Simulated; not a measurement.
# Mn2O6Bi2, r2SCAN: a self-consistent calculation at fixed positions

Program: an electronic-structure code (development build), plane waves with its own PAW datasets. The cell is a known structure type with other elements put in, at an estimated volume. It was generated, and needn't be a real material.

## Input

Lengths are in Å, energies in eV and positions fractional. Keys for the starting density, mixing and convergence are left out.

```yaml
crystal:
  lattice:
    - [0.0, 3.96677087, 3.96677087]
    - [3.96677087, 0.0, 3.96677087]
    - [3.96677087, 3.96677087, 0.0]
  atoms:
    - { symbol: Mn, position: [0.0, 0.0, 0.0], spin: 4.0 }
    - { symbol: Mn, position: [0.5, 0.5, 0.5], spin: 4.0 }
    - { symbol: O, position: [0.75, 0.25, 0.25] }
    - { symbol: O, position: [0.25, 0.75, 0.75] }
    - { symbol: O, position: [0.25, 0.75, 0.25] }
    - { symbol: O, position: [0.75, 0.25, 0.75] }
    - { symbol: O, position: [0.25, 0.25, 0.75] }
    - { symbol: O, position: [0.75, 0.75, 0.25] }
    - { symbol: Bi, position: [0.25, 0.25, 0.25] }
    - { symbol: Bi, position: [0.75, 0.75, 0.75] }
kpoints:
  mp_grid: { grid: [4, 4, 4], shift: [0.0, 0.0, 0.0] }
magnetization:
  spin_polarized: true
scf:
  occupations: { method: fermi_dirac }
hamiltonian:
  pseudopotentials: { kind: paw }
  xc: r2scan
basis:
  ecutwfc: 500
```

## Result

- Free energy: -36041.0081 eV per cell, -3604.1008 eV per atom (its zero depends on the PAW datasets)
- Energy extrapolated to zero smearing: -36040.9789 eV per cell
- Valence electrons: 96
- k-points at the start of the run: 8
- Spin: collinear
- Total spin moment of the cell: about 7.7 μB

Electrons near each atom are the smooth valence density's integral over a sphere (radii in Å: Mn 1.40, O 0.95, Bi 1.40). The spheres may overlap, only waves up to 11 Å⁻¹ are summed, and the values aren't ionic charges. The spin moments are the program's own, from other spheres that don't overlap.

| Atom | Electrons | Spin moment, μB |
|---|---|---|
| Mn 1 | 15.08 | 3.33 |
| Mn 2 | 15.08 | 3.33 |
| O 3 | 5.66 | 0.01 |
| O 4 | 5.66 | 0.01 |
| O 5 | 5.66 | 0.01 |
| O 6 | 5.66 | 0.01 |
| O 7 | 5.66 | 0.01 |
| O 8 | 5.66 | 0.01 |
| Bi 9 | 12.32 | 0.01 |
| Bi 10 | 12.32 | 0.01 |

Long-wave Fourier components of the smooth valence density, as the integral over the cell of the density times exp(-iG·r), in electrons:

| h k l | d, Å | Re | Im |
|---|---|---|---|
| 0 1 1 | 3.967 | 14.1 | 0.00 |
| 1 0 1 | 3.967 | 14.1 | 0.00 |
| 1 1 0 | 3.967 | 14.1 | 0.00 |
| 0 1 -1 | 2.805 | 25.5 | 0.00 |
| 1 0 -1 | 2.805 | 25.5 | 0.00 |
| 1 1 2 | 2.805 | 25.5 | 0.00 |
| 1 2 1 | 2.805 | 25.5 | 0.00 |
| 1 -1 0 | 2.805 | 25.5 | 0.00 |
| 2 1 1 | 2.805 | 25.5 | 0.00 |
| 0 0 2 | 2.290 | -15.7 | 0.00 |
| 0 2 0 | 2.290 | -15.7 | 0.00 |
| 2 0 0 | 2.290 | -15.7 | 0.00 |
| 2 2 2 | 2.290 | -15.7 | 0.00 |
| 0 2 2 | 1.983 | 41.5 | 0.00 |

This state isn't known to be the ground state.
